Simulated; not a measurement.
# Ga4Pr2, r2SCAN +U: a self-consistent calculation at fixed positions

Program: an electronic-structure code (development build), plane waves with its own PAW datasets. The cell matches entry 1523114 of the Crystallography Open Database, at 1.010 times its volume per atom.

## Input

Lengths are in Å, energies in eV and positions fractional. Keys for the starting density, mixing and convergence are left out.

```yaml
crystal:
  lattice:
    - [2.14682782, 3.71841614, 0.0]
    - [6.44048347, -3.71841614, 0.0]
    - [0.0, 0.0, 4.29967479]
  atoms:
    - { symbol: Ga, position: [0.0, 0.3333, 0.5], spin: 0.0 }
    - { symbol: Ga, position: [0.5, 0.8333, 0.5], spin: 0.0 }
    - { symbol: Ga, position: [0.49995, 0.16665, 0.5], spin: 0.0 }
    - { symbol: Ga, position: [0.99995, 0.66665, 0.5], spin: 0.0 }
    - { symbol: Pr, position: [0.0, 0.0, 0.0], spin: 2.0 }
    - { symbol: Pr, position: [0.5, 0.5, 0.0], spin: -2.0 }
kpoints:
  mp_grid: { grid: [4, 3, 4], shift: [0.0, 0.5, 0.0] }
magnetization:
  spin_polarized: true
scf:
  occupations: { method: fermi_dirac }
hamiltonian:
  pseudopotentials: { kind: paw }
  xc: r2scan
  hubbard:
    projectors: all-electron-ortho-atomic
    sites: [{ species: Pr, l: f, u_eff: 4.24 }]
basis:
  ecutwfc: 500
```

## Result

- Free energy: -29062.4620 eV per cell, -4843.7437 eV per atom (its zero depends on the PAW datasets)
- Energy extrapolated to zero smearing: -29062.4224 eV per cell
- Valence electrons: 78
- k-points at the start of the run: 21
- Spin: collinear
- Total spin moment of the cell: about 0.0 μB

Electrons near each atom are the smooth valence density's integral over a sphere (radii in Å: Ga 1.40, Pr 1.40). The spheres may overlap, only waves up to 11 Å⁻¹ are summed, and the values aren't ionic charges. The spin moments are the program's own, from other spheres that don't overlap.

| Atom | Electrons | Spin moment, μB |
|---|---|---|
| Ga 1 | 12.27 | 0.00 |
| Ga 2 | 12.27 | 0.00 |
| Ga 3 | 12.27 | 0.00 |
| Ga 4 | 12.27 | 0.00 |
| Pr 5 | 10.35 | 2.08 |
| Pr 6 | 10.35 | -2.08 |

Long-wave Fourier components of the smooth valence density, as its integral over the cell times exp(-iG·r), in electrons:

| h k l | d, Å | Re | Im |
|---|---|---|---|
| 0 0 1 | 4.300 | -26.3 | 0.00 |
| 1 -1 0 | 3.718 | -6.02 | 0.00 |
| 0 2 0 | 3.718 | -6.03 | -0.01 |
| 1 1 0 | 3.718 | -6.03 | -0.01 |
| 1 -1 1 | 2.812 | 27.6 | 0.00 |
| 1 -1 -1 | 2.812 | 27.6 | 0.00 |
| 0 2 1 | 2.812 | 27.6 | 0.01 |
| 0 2 -1 | 2.812 | 27.6 | 0.01 |
| 1 1 1 | 2.812 | 27.6 | 0.01 |
| 1 1 -1 | 2.812 | 27.6 | 0.01 |
| 0 0 2 | 2.150 | 35.1 | 0.00 |
| 1 -3 0 | 2.147 | 35.0 | -0.01 |
| 2 0 0 | 2.147 | 35.0 | 0.01 |
| 1 3 0 | 2.147 | 35.0 | 0.02 |

A later search on this cell and these settings reached a lower state, so the state above isn't the ground state. An open f shell has many self-consistent states, and a run often ends in a higher one.
